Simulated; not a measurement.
# Cr6Os2, a composed functional: a self-consistent calculation at fixed positions

Program: an electronic-structure code (development build), plane waves with its own PAW datasets. The cell is strained, with displaced atoms. It was generated, and needn't be a real material.

## Input

Lengths are in Å, energies in eV and positions fractional. Keys for the starting density, mixing and convergence are left out.

```yaml
crystal:
  lattice:
    - [4.686918, 0.021146, -0.007577]
    - [0.021146, 4.663415, -0.017169]
    - [-0.007577, -0.017169, 4.670625]
  atoms:
    - { symbol: Cr, position: [0.252073, 0.980657, 0.494286] }
    - { symbol: Cr, position: [0.511062, 0.745027, 0.004435] }
    - { symbol: Cr, position: [0.767626, 0.010849, 0.501193] }
    - { symbol: Cr, position: [0.496202, 0.236154, 0.015749] }
    - { symbol: Cr, position: [0.998187, 0.507816, 0.763209] }
    - { symbol: Cr, position: [0.986696, 0.479045, 0.249274] }
    - { symbol: Os, position: [0.040995, 0.99758, 0.000233] }
    - { symbol: Os, position: [0.518525, 0.496136, 0.47228] }
kpoints:
  mp_grid: { grid: [4, 4, 4], shift: [0.5, 0.0, 0.0] }
magnetization:
  spin_polarized: false
scf:
  occupations: { method: gaussian, width: 0.194 }
  lower_state_search: "off"
hamiltonian:
  pseudopotentials: { kind: paw }
  xc: { exchange: { rpbe: 0.73, rpw86: 0.27 }, correlation: pbe }
basis:
  ecutwfc: 420
```

## Result

- Free energy: -43152.0073 eV per cell, -5394.0009 eV per atom (its zero depends on the PAW datasets)
- Energy extrapolated to zero smearing: -43151.9126 eV per cell
- Valence electrons: 116
- k-points at the start of the run: 32
- Spin: not polarised

Electrons near each atom are the smooth valence density's integral over a sphere (radii in Å: Cr 1.40, Os 1.40). The spheres may overlap, only waves up to 11 Å⁻¹ are summed, and the values aren't ionic charges.

| Atom | Electrons |
|---|---|
| Cr 1 | 13.93 |
| Cr 2 | 13.94 |
| Cr 3 | 13.86 |
| Cr 4 | 13.99 |
| Cr 5 | 13.84 |
| Cr 6 | 13.99 |
| Os 7 | 15.22 |
| Os 8 | 15.17 |

Long-wave Fourier components of the smooth valence density, as its integral over the cell times exp(-iG·r), in electrons:

| h k l | d, Å | Re | Im |
|---|---|---|---|
| 1 0 0 | 4.687 | 0.80 | -0.16 |
| 0 0 1 | 4.670 | 1.17 | -4.05 |
| 0 1 0 | 4.663 | 0.66 | -0.42 |
| 1 1 0 | 3.321 | 1.20 | -5.28 |
| 1 0 -1 | 3.314 | -1.16 | -6.20 |
| 0 1 -1 | 3.312 | 2.05 | -1.35 |
| 1 0 1 | 3.303 | -0.20 | -0.18 |
| 1 -1 0 | 3.291 | -1.11 | -4.17 |
| 0 1 1 | 3.288 | -3.01 | 1.28 |
| 1 1 -1 | 2.716 | -2.59 | 0.31 |
| 1 1 1 | 2.697 | -6.76 | -2.68 |
| 1 -1 1 | 2.694 | -0.02 | -2.45 |
| 1 -1 -1 | 2.686 | 0.48 | 0.13 |
| 2 0 0 | 2.343 | 27.7 | -2.15 |

This state isn't known to be the ground state.
